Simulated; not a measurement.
# OsO3Rb, LDA +U with spin-orbit coupling: a self-consistent calculation at fixed positions

Program: an electronic-structure code (development build), plane waves with its own PAW datasets. The cell is a known structure type with other elements put in, at an estimated volume. It was generated, and needn't be a real material.

## Input

Lengths are in Å, energies in eV and positions fractional. Keys for the starting density, mixing and convergence are left out.

```yaml
crystal:
  lattice:
    - [3.82815407, 0.0, 0.0]
    - [0.0, 3.82815407, 0.0]
    - [0.0, 0.0, 3.82815407]
  atoms:
    - { symbol: Os, position: [0.0, 0.0, 0.0] }
    - { symbol: O, position: [0.5, 0.0, 0.0] }
    - { symbol: O, position: [0.0, 0.5, 0.0] }
    - { symbol: O, position: [0.0, 0.0, 0.5] }
    - { symbol: Rb, position: [0.5, 0.5, 0.5] }
kpoints:
  mp_grid: { grid: [5, 5, 5], shift: [0.0, 0.0, 0.0] }
magnetization:
  noncollinear: true
  spin_orbit: true
scf:
  occupations: { method: fermi_dirac, width: 0.0137 }
hamiltonian:
  pseudopotentials: { kind: paw_fr }
  xc: lda
  hubbard:
    projectors: all-electron-ortho-atomic
    sites: [{ species: Os, l: d, u_eff: 2.03 }]
basis:
  ecutwfc: 420
```

## Result

- Free energy: -15980.4971 eV per cell, -3196.0994 eV per atom (its zero depends on the PAW datasets)
- Energy extrapolated to zero smearing: -15980.4952 eV per cell
- Valence electrons: 43
- k-points at the start of the run: 10
- Spin: spinor wavefunctions, with every site's spin moment under 0.01 μB

Electrons near each atom are the smooth valence density's integral over a sphere (radii in Å: Os 1.40, O 0.95, Rb 1.40). The spheres may overlap, only waves up to 11 Å⁻¹ are summed, and the values aren't ionic charges.

| Atom | Electrons |
|---|---|
| Os 1 | 15.94 |
| O 2 | 5.79 |
| O 3 | 5.79 |
| O 4 | 5.79 |
| Rb 5 | 7.66 |

Eigenvalues of the Hubbard occupation matrices (spin and orbital together):

- Os 1 5d: 0.40 0.40 0.40 0.40 0.60 0.60 0.80 0.80 0.80 0.80

Long-wave Fourier components of the smooth valence density, as its integral over the cell times exp(-iG·r), in electrons:

| h k l | d, Å | Re | Im |
|---|---|---|---|
| 0 0 1 | 3.828 | 10.4 | 0.00 |
| 0 1 0 | 3.828 | 10.4 | 0.00 |
| 1 0 0 | 3.828 | 10.4 | 0.00 |
| 0 1 1 | 2.707 | 7.39 | 0.00 |
| 0 1 -1 | 2.707 | 7.39 | 0.00 |
| 1 0 1 | 2.707 | 7.39 | 0.00 |
| 1 0 -1 | 2.707 | 7.39 | 0.00 |
| 1 1 0 | 2.707 | 7.39 | 0.00 |
| 1 -1 0 | 2.707 | 7.39 | 0.00 |
| 1 1 1 | 2.210 | -6.57 | 0.00 |
| 1 1 -1 | 2.210 | -6.57 | 0.00 |
| 1 -1 1 | 2.210 | -6.57 | 0.00 |
| 1 -1 -1 | 2.210 | -6.57 | 0.00 |
| 0 0 2 | 1.914 | 14.7 | 0.00 |

This state isn't known to be the ground state.
